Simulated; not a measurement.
# GaCd3MnSi2Ni2Sr, a composed functional: a self-consistent calculation at fixed positions

Program: an electronic-structure code (development build), plane waves with its own PAW datasets. The cell is a stack of two films. It was generated, and needn't be a real material.

## Input

Lengths are in Å, energies in eV and positions fractional. Keys for the starting density, mixing and convergence are left out.

```yaml
crystal:
  lattice:
    - [5.57293, -0.150361, 0.021848]
    - [0.151729, -5.54515, 0.088312]
    - [0.032113, -0.128635, 8.080388]
  atoms:
    - { symbol: Ga, position: [0.605915, 0.98261, 0.177677] }
    - { symbol: Cd, position: [0.100169, 0.963068, 0.137428] }
    - { symbol: Cd, position: [0.606779, 0.956513, 0.445913] }
    - { symbol: Cd, position: [0.646325, 0.453308, 0.146505] }
    - { symbol: Mn, position: [0.10655, 0.482339, 0.457361], spin: 4.5 }
    - { symbol: Si, position: [0.871497, 0.643155, 0.759254] }
    - { symbol: Si, position: [0.570173, 0.644749, 0.891406] }
    - { symbol: Ni, position: [0.222506, 0.415972, 0.807404], spin: 2.0 }
    - { symbol: Ni, position: [0.235535, 0.909815, 0.799698], spin: 2.0 }
    - { symbol: Sr, position: [0.766637, 0.130581, 0.807753] }
kpoints:
  mp_grid: { grid: [3, 3, 3], shift: [0.5, 0.0, 0.5] }
magnetization:
  spin_polarized: true
scf:
  occupations: { method: fermi_dirac }
hamiltonian:
  pseudopotentials: { kind: paw }
  xc: { exchange: r2scan, correlation: pbesol }
basis:
  ecutwfc: 500
```

## Result

- Free energy: -49071.1629 eV per cell, -4907.1163 eV per atom (its zero depends on the PAW datasets)
- Energy extrapolated to zero smearing: -49071.0796 eV per cell
- Valence electrons: 142
- k-points at the start of the run: 14
- Spin: collinear
- Total spin moment of the cell: about 5.3 μB

Electrons near each atom are the smooth valence density's integral over a sphere (radii in Å: Ga 1.40, Cd 1.40, Mn 1.40, Si 1.40, Ni 1.38, Sr 1.40). The spheres may overlap, only waves up to 11 Å⁻¹ are summed, and the values aren't ionic charges. The spin moments are the program's own, from other spheres that don't overlap.

| Atom | Electrons | Spin moment, μB |
|---|---|---|
| Ga 1 | 12.32 | 0.01 |
| Cd 2 | 18.62 | 0.00 |
| Cd 3 | 18.85 | 0.01 |
| Cd 4 | 18.83 | 0.00 |
| Mn 5 | 13.51 | 4.73 |
| Si 6 | 3.75 | -0.01 |
| Si 7 | 3.90 | 0.00 |
| Ni 8 | 17.44 | 0.21 |
| Ni 9 | 17.39 | 0.04 |
| Sr 10 | 8.20 | 0.00 |

Long-wave Fourier components of the smooth valence density, as its integral over the cell times exp(-iG·r), in electrons:

| h k l | d, Å | Re | Im |
|---|---|---|---|
| 0 0 1 | 8.077 | 15.1 | -3.80 |
| 1 0 0 | 5.567 | -4.42 | -8.34 |
| 0 1 0 | 5.537 | 16.9 | 2.90 |
| 0 1 1 | 4.636 | 4.43 | -12.8 |
| 1 0 1 | 4.598 | 33.3 | 7.43 |
| 1 0 -1 | 4.569 | -29.7 | -17.0 |
| 0 1 -1 | 4.501 | -0.06 | 6.39 |
| 0 0 2 | 4.039 | -20.9 | 2.38 |
| 1 1 0 | 4.036 | -3.33 | 4.06 |
| 1 -1 0 | 3.824 | -12.7 | 5.74 |
| 1 1 1 | 3.651 | 31.5 | -20.9 |
| 1 1 -1 | 3.571 | 40.7 | -14.6 |
| 1 -1 -1 | 3.479 | 31.9 | -24.7 |
| 1 -1 1 | 3.433 | 11.0 | -32.2 |

This state isn't known to be the ground state.
